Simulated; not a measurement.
# Fe2S8Y4, r2SCAN: a self-consistent calculation at fixed positions

Program: an electronic-structure code (development build), plane waves with its own PAW datasets. The cell is a known structure type with other elements put in, at an estimated volume. It was generated, and needn't be a real material.

## Input

Lengths are in Å, energies in eV and positions fractional. Keys for the starting density, mixing and convergence are left out.

```yaml
crystal:
  lattice:
    - [0.0, 5.483849, 5.483849]
    - [5.483849, 0.0, 5.483849]
    - [5.483849, 5.483849, 0.0]
  atoms:
    - { symbol: Fe, position: [0.0, 0.0, 0.0] }
    - { symbol: Fe, position: [0.25, 0.25, 0.25] }
    - { symbol: S, position: [0.376, 0.376, 0.376] }
    - { symbol: S, position: [0.378, 0.874, 0.874] }
    - { symbol: S, position: [0.376, 0.376, 0.872] }
    - { symbol: S, position: [0.874, 0.378, 0.874] }
    - { symbol: S, position: [0.872, 0.376, 0.376] }
    - { symbol: S, position: [0.874, 0.874, 0.874] }
    - { symbol: S, position: [0.376, 0.872, 0.376] }
    - { symbol: S, position: [0.874, 0.874, 0.378] }
    - { symbol: "Y", position: [0.625, 0.625, 0.625] }
    - { symbol: "Y", position: [0.125, 0.625, 0.625] }
    - { symbol: "Y", position: [0.625, 0.625, 0.125] }
    - { symbol: "Y", position: [0.625, 0.125, 0.625] }
kpoints:
  mp_grid: { grid: [3, 3, 3], shift: [0.0, 0.0, 0.0] }
magnetization:
  spin_polarized: false
scf:
  occupations: { method: fermi_dirac }
  lower_state_search: "off"
hamiltonian:
  pseudopotentials: { kind: paw }
  xc: r2scan
basis:
  ecutwfc: 500
```

## Result

- Free energy: -31676.9913 eV per cell, -2262.6422 eV per atom (its zero depends on the PAW datasets)
- Energy extrapolated to zero smearing: -31676.7425 eV per cell
- Valence electrons: 124
- k-points at the start of the run: 4
- Spin: not polarised

Electrons near each atom are the smooth valence density's integral over a sphere (radii in Å: Fe 1.40, S 1.32, Y 1.40). The spheres may overlap, only waves up to 11 Å⁻¹ are summed, and the values aren't ionic charges.

| Atom | Electrons |
|---|---|
| Fe 1 | 15.29 |
| Fe 2 | 15.29 |
| S 3 | 5.43 |
| S 4 | 5.43 |
| S 5 | 5.43 |
| S 6 | 5.43 |
| S 7 | 5.43 |
| S 8 | 5.43 |
| S 9 | 5.43 |
| S 10 | 5.43 |
| Y 11 | 8.85 |
| Y 12 | 8.85 |
| Y 13 | 8.85 |
| Y 14 | 8.85 |

Long-wave Fourier components of the smooth valence density, as its integral over the cell times exp(-iG·r), in electrons:

| h k l | d, Å | Re | Im |
|---|---|---|---|
| 1 1 1 | 6.332 | 1.79 | 1.79 |
| 0 0 1 | 6.332 | 1.79 | -1.79 |
| 0 1 0 | 6.332 | 1.79 | -1.79 |
| 1 0 0 | 6.332 | 1.79 | -1.79 |
| 0 1 -1 | 3.878 | 25.4 | 0.00 |
| 1 0 -1 | 3.878 | 25.4 | 0.00 |
| 1 1 2 | 3.878 | 25.4 | 0.00 |
| 1 2 1 | 3.878 | 25.4 | 0.00 |
| 1 -1 0 | 3.878 | 25.4 | 0.00 |
| 2 1 1 | 3.878 | 25.4 | 0.00 |
| 0 2 1 | 3.307 | 20.0 | 20.0 |
| 1 2 2 | 3.307 | 20.0 | -20.0 |
| 2 0 1 | 3.307 | 20.0 | 20.0 |
| 2 1 2 | 3.307 | 20.0 | -20.0 |

This state isn't known to be the ground state.
